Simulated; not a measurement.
# Fe2Br2O2, HSE06: a self-consistent calculation at fixed positions

Program: an electronic-structure code (development build), plane waves with its own PAW datasets. The cell is a known structure type with other elements put in, at an estimated volume. It was generated, and needn't be a real material.

## Input

Lengths are in Å, energies in eV and positions fractional. Keys for the starting density, mixing and convergence are left out.

```yaml
crystal:
  lattice:
    - [3.89586714, 0.0, 0.0]
    - [0.0, 3.40115393, 0.0]
    - [0.0, 0.0, 8.15246217]
  atoms:
    - { symbol: Fe, position: [0.0, 0.5, 0.1148], spin: 4.0 }
    - { symbol: Fe, position: [0.5, 0.0, 0.8852], spin: -4.0 }
    - { symbol: Br, position: [0.0, 0.0, 0.3279] }
    - { symbol: Br, position: [0.5, 0.5, 0.6721] }
    - { symbol: O, position: [0.0, 0.0, 0.9542] }
    - { symbol: O, position: [0.5, 0.5, 0.0458] }
kpoints:
  mp_grid: { grid: [3, 3, 1], shift: [0, 0, 0] }
magnetization:
  spin_polarized: true
scf:
  occupations: { method: cold, width: 0.0256 }
hamiltonian:
  pseudopotentials: { kind: paw }
  xc: hse06
basis:
  ecutwfc: 420
```

## Result

The hybrid ran on the mesh above. Its free energy and density were then corrected to a 5×5×3 mesh, by adding the change that a PBE run showed between the two meshes.

- Free energy: -15664.8569 eV per cell, -2610.8095 eV per atom (its zero depends on the PAW datasets)
- Valence electrons: 58
- k-points at the start of the run: 4
- Spin: collinear
- Total spin moment of the cell: about 0.0 μB

Electrons near each atom are the smooth valence density's integral over a sphere (radii in Å: Fe 1.40, Br 1.40, O 0.95). The spheres may overlap, only waves up to 11 Å⁻¹ are summed, and the values aren't ionic charges. The spin moments are the program's own, from other spheres that don't overlap.

| Atom | Electrons | Spin moment, μB |
|---|---|---|
| Fe 1 | 15.36 | 3.98 |
| Fe 2 | 15.36 | -3.98 |
| Br 3 | 6.20 | 0.18 |
| Br 4 | 6.20 | -0.18 |
| O 5 | 5.72 | -0.01 |
| O 6 | 5.72 | 0.01 |

Long-wave Fourier components of the smooth valence density, as its integral over the cell times exp(-iG·r), in electrons:

| h k l | d, Å | Re | Im |
|---|---|---|---|
| 0 0 1 | 8.152 | 27.8 | 0.00 |
| 0 0 2 | 4.076 | 7.04 | 0.00 |
| 1 0 1 | 3.515 | 0.00 | -19.5 |
| 1 0 -1 | 3.515 | 0.00 | 19.5 |
| 0 1 1 | 3.139 | 0.00 | 12.1 |
| 0 1 -1 | 3.139 | 0.00 | -12.1 |
| 1 0 2 | 2.816 | 0.00 | -12.5 |
| 1 0 -2 | 2.816 | 0.00 | 12.5 |
| 0 0 3 | 2.717 | -1.68 | 0.00 |
| 0 1 2 | 2.611 | 0.00 | 28.3 |
| 0 1 -2 | 2.611 | 0.00 | -28.3 |
| 1 1 0 | 2.562 | -8.18 | 0.00 |
| 1 -1 0 | 2.562 | -8.18 | 0.00 |
| 1 1 1 | 2.444 | -8.95 | 0.00 |

This state isn't known to be the ground state. A hybrid can settle in a wrong state on a partly filled d or f shell, so these values are doubtful.
